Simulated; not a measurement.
# Cr2O4, r2SCAN: a self-consistent calculation at fixed positions

Program: an electronic-structure code (development build), plane waves with its own PAW datasets. The cell is a known structure type with other elements put in, at an estimated volume. It was generated, and needn't be a real material.

## Input

Lengths are in Å, energies in eV and positions fractional. Keys for the starting density, mixing and convergence are left out.

```yaml
crystal:
  lattice:
    - [4.47451501, 0.0, 0.0]
    - [0.0, 4.47451501, 0.0]
    - [0.0, 0.0, 2.94132994]
  atoms:
    - { symbol: Cr, position: [0.0, 0.0, 0.0], spin: 2.0 }
    - { symbol: Cr, position: [0.5, 0.5, 0.5], spin: -2.0 }
    - { symbol: O, position: [0.304, 0.304, 0.0] }
    - { symbol: O, position: [0.696, 0.696, 0.0] }
    - { symbol: O, position: [0.804, 0.196, 0.5] }
    - { symbol: O, position: [0.196, 0.804, 0.5] }
kpoints:
  mp_grid: { grid: [4, 4, 6], shift: [0.0, 0.0, 0.5] }
magnetization:
  spin_polarized: true
scf:
  occupations: { method: fermi_dirac }
hamiltonian:
  pseudopotentials: { kind: paw }
  xc: r2scan
basis:
  ecutwfc: 500
```

## Result

- Free energy: -9042.4158 eV per cell, -1507.0693 eV per atom (its zero depends on the PAW datasets)
- Energy extrapolated to zero smearing: -9042.3950 eV per cell
- Valence electrons: 52
- k-points at the start of the run: 21
- Spin: collinear
- Total spin moment of the cell: about -4.0 μB

Electrons near each atom are the smooth valence density's integral over a sphere (radii in Å: Cr 1.40, O 0.95). The spheres may overlap, only waves up to 11 Å⁻¹ are summed, and the values aren't ionic charges. The spin moments are the program's own, from other spheres that don't overlap.

| Atom | Electrons | Spin moment, μB |
|---|---|---|
| Cr 1 | 14.45 | -1.90 |
| Cr 2 | 14.45 | -1.90 |
| O 3 | 5.74 | 0.14 |
| O 4 | 5.74 | 0.14 |
| O 5 | 5.74 | 0.14 |
| O 6 | 5.74 | 0.14 |

Long-wave Fourier components of the smooth valence density, as its integral over the cell times exp(-iG·r), in electrons:

| h k l | d, Å | Re | Im |
|---|---|---|---|
| 1 1 0 | 3.164 | 20.9 | 0.00 |
| 1 -1 0 | 3.164 | 20.9 | 0.00 |
| 0 1 1 | 2.458 | 10.8 | 0.00 |
| 0 1 -1 | 2.458 | 10.8 | 0.00 |
| 1 0 1 | 2.458 | 10.8 | 0.00 |
| 1 0 -1 | 2.458 | 10.8 | 0.00 |
| 0 2 0 | 2.237 | 3.92 | 0.00 |
| 2 0 0 | 2.237 | 3.92 | 0.00 |
| 1 1 1 | 2.154 | -11.8 | 0.00 |
| 1 1 -1 | 2.154 | -11.8 | 0.00 |
| 1 -1 1 | 2.154 | 11.8 | 0.00 |
| 1 -1 -1 | 2.154 | 11.8 | 0.00 |
| 1 2 0 | 2.001 | 7.22 | 0.00 |
| 1 -2 0 | 2.001 | -7.22 | 0.00 |

This state isn't known to be the ground state.
